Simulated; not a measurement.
# N2CH6, a composed functional: a self-consistent calculation at fixed positions

Program: an electronic-structure code (development build), plane waves with its own PAW datasets. The system is an isolated atom, molecule or cluster in a periodic box.

## Input

Lengths are in Å, energies in eV and positions fractional. Keys for the starting density, mixing and convergence are left out.

```yaml
crystal:
  lattice:
    - [12.475342, 0.0, 0.0]
    - [0.0, 12.428101, 0.0]
    - [0.0, 0.0, 12.616366]
  atoms:
    - { symbol: "N", position: [0.456297179, 0.546671856, 0.571218482] }
    - { symbol: C, position: [0.472277956, 0.46790641, 0.487438552] }
    - { symbol: "N", position: [0.550391198, 0.492859724, 0.403687115] }
    - { symbol: H, position: [0.42588945, 0.611449591, 0.535212246] }
    - { symbol: H, position: [0.395508736, 0.518927775, 0.617247655] }
    - { symbol: H, position: [0.387079056, 0.45924083, 0.446231707] }
    - { symbol: H, position: [0.486790057, 0.388550409, 0.51340853] }
    - { symbol: H, position: [0.612920944, 0.508953784, 0.44664969] }
    - { symbol: H, position: [0.529239384, 0.572568188, 0.382752345] }
kpoints:
  mp_grid: { grid: [1, 1, 1], shift: [0.0, 0.0, 0.0] }
magnetization:
  spin_polarized: false
scf:
  occupations: { method: fixed }
  lower_state_search: "off"
hamiltonian:
  pseudopotentials: { kind: paw }
  xc: { exchange: r2scan, correlation: pbesol }
basis:
  ecutwfc: 500
```

## Result

- Free energy: -1122.1149 eV per cell, -124.6794 eV per atom (its zero depends on the PAW datasets)
- Valence electrons: 20
- k-points at the start of the run: 1
- Spin: not polarised

Electrons near each atom are the smooth valence density's integral over a sphere (radii in Å: N 1.02, C 1.06, H 0.66). The spheres may overlap, only waves up to 11 Å⁻¹ are summed, and the values aren't ionic charges.

| Atom | Electrons |
|---|---|
| N 1 | 5.54 |
| C 2 | 4.77 |
| N 3 | 5.49 |
| H 4 | 1.02 |
| H 5 | 0.98 |
| H 6 | 0.81 |
| H 7 | 0.95 |
| H 8 | 1.08 |
| H 9 | 0.91 |

Long-wave Fourier components of the smooth valence density, as its integral over the cell times exp(-iG·r), in electrons:

| h k l | d, Å | Re | Im |
|---|---|---|---|
| 0 0 1 | 12.616 | -17.4 | -1.36 |
| 1 0 0 | 12.475 | -18.3 | -1.28 |
| 0 1 0 | 12.428 | -18.6 | 0.69 |
| 1 0 1 | 8.871 | 17.8 | 2.54 |
| 1 0 -1 | 8.871 | 14.0 | 0.10 |
| 0 1 1 | 8.854 | 15.3 | 0.94 |
| 0 1 -1 | 8.854 | 17.0 | -1.87 |
| 1 1 0 | 8.805 | 17.3 | 0.46 |
| 1 -1 0 | 8.805 | 16.7 | 1.69 |
| 1 1 1 | 7.220 | -16.1 | -1.68 |
| 1 1 -1 | 7.220 | -14.0 | 0.24 |
| 1 -1 1 | 7.220 | -17.1 | -3.11 |
| 1 -1 -1 | 7.220 | -11.9 | 0.04 |
| 0 0 2 | 6.308 | 11.0 | 1.83 |

This state isn't known to be the ground state.
